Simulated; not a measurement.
# NaPb3TlSc3B, a composed functional: a self-consistent calculation at fixed positions

Program: an electronic-structure code (development build), plane waves with its own PAW datasets. The cell is a stack of two films. It was generated, and needn't be a real material.

## Input

Lengths are in Å, energies in eV and positions fractional. Keys for the starting density, mixing and convergence are left out.

```yaml
crystal:
  lattice:
    - [4.694565, -0.006616, 0.043932]
    - [-0.006616, 4.681882, -0.006789]
    - [0.094426, -0.014593, 10.386267]
  atoms:
    - { symbol: Na, position: [0.592261, 0.929624, 0.135891] }
    - { symbol: Pb, position: [0.167681, 0.498034, 0.13967] }
    - { symbol: Pb, position: [0.563949, 0.449684, 0.381571] }
    - { symbol: Pb, position: [0.137803, 0.941933, 0.382807] }
    - { symbol: Tl, position: [0.37119, 0.023863, 0.857804] }
    - { symbol: Sc, position: [0.855089, 0.975529, 0.661275] }
    - { symbol: Sc, position: [0.831897, 0.496622, 0.857678] }
    - { symbol: Sc, position: [0.337808, 0.51238, 0.668156] }
    - { symbol: B, position: [0.875641, 0.512225, 0.670132] }
kpoints:
  mp_grid: { grid: [4, 4, 2], shift: [0.0, 0.0, 0.5] }
magnetization:
  spin_polarized: false
scf:
  occupations: { method: fermi_dirac }
  lower_state_search: "off"
hamiltonian:
  pseudopotentials: { kind: paw }
  xc:
    exchange: { pbe: { weight: 1.0, kappa: 0.667, mu: 0.134 } }
    correlation: pbesol
basis:
  ecutwfc: 420
```

## Result

- Free energy: -54597.5041 eV per cell, -6066.3893 eV per atom (its zero depends on the PAW datasets)
- Energy extrapolated to zero smearing: -54597.4103 eV per cell
- Valence electrons: 100
- k-points at the start of the run: 16
- Spin: not polarised

Electrons near each atom are the smooth valence density's integral over a sphere (radii in Å: Na 1.40, Pb 1.40, Tl 1.40, Sc 1.40, B 1.15). The spheres may overlap, only waves up to 11 Å⁻¹ are summed, and the values aren't ionic charges.

| Atom | Electrons |
|---|---|
| Na 1 | 8.33 |
| Pb 2 | 12.00 |
| Pb 3 | 12.03 |
| Pb 4 | 12.04 |
| Tl 5 | 11.40 |
| Sc 6 | 9.65 |
| Sc 7 | 9.77 |
| Sc 8 | 9.67 |
| B 9 | 3.02 |

Long-wave Fourier components of the smooth valence density, as its integral over the cell times exp(-iG·r), in electrons:

| h k l | d, Å | Re | Im |
|---|---|---|---|
| 0 0 1 | 10.385 | -3.12 | 3.60 |
| 0 0 2 | 5.192 | -15.1 | 4.57 |
| 1 0 0 | 4.694 | -4.23 | -7.53 |
| 0 1 0 | 4.682 | -4.90 | 4.15 |
| 1 0 1 | 4.307 | -9.01 | 2.11 |
| 0 1 -1 | 4.273 | -2.29 | -1.80 |
| 0 1 1 | 4.264 | 1.81 | 1.05 |
| 1 0 -1 | 4.248 | 5.11 | -3.53 |
| 1 0 2 | 3.514 | -0.17 | -4.41 |
| 0 1 -2 | 3.482 | -3.06 | -5.08 |
| 0 1 2 | 3.472 | 7.72 | 3.31 |
| 0 0 3 | 3.462 | -0.52 | -14.9 |
| 1 0 -2 | 3.451 | -0.59 | 4.72 |
| 1 -1 0 | 3.320 | 0.42 | -2.89 |

This state isn't known to be the ground state.
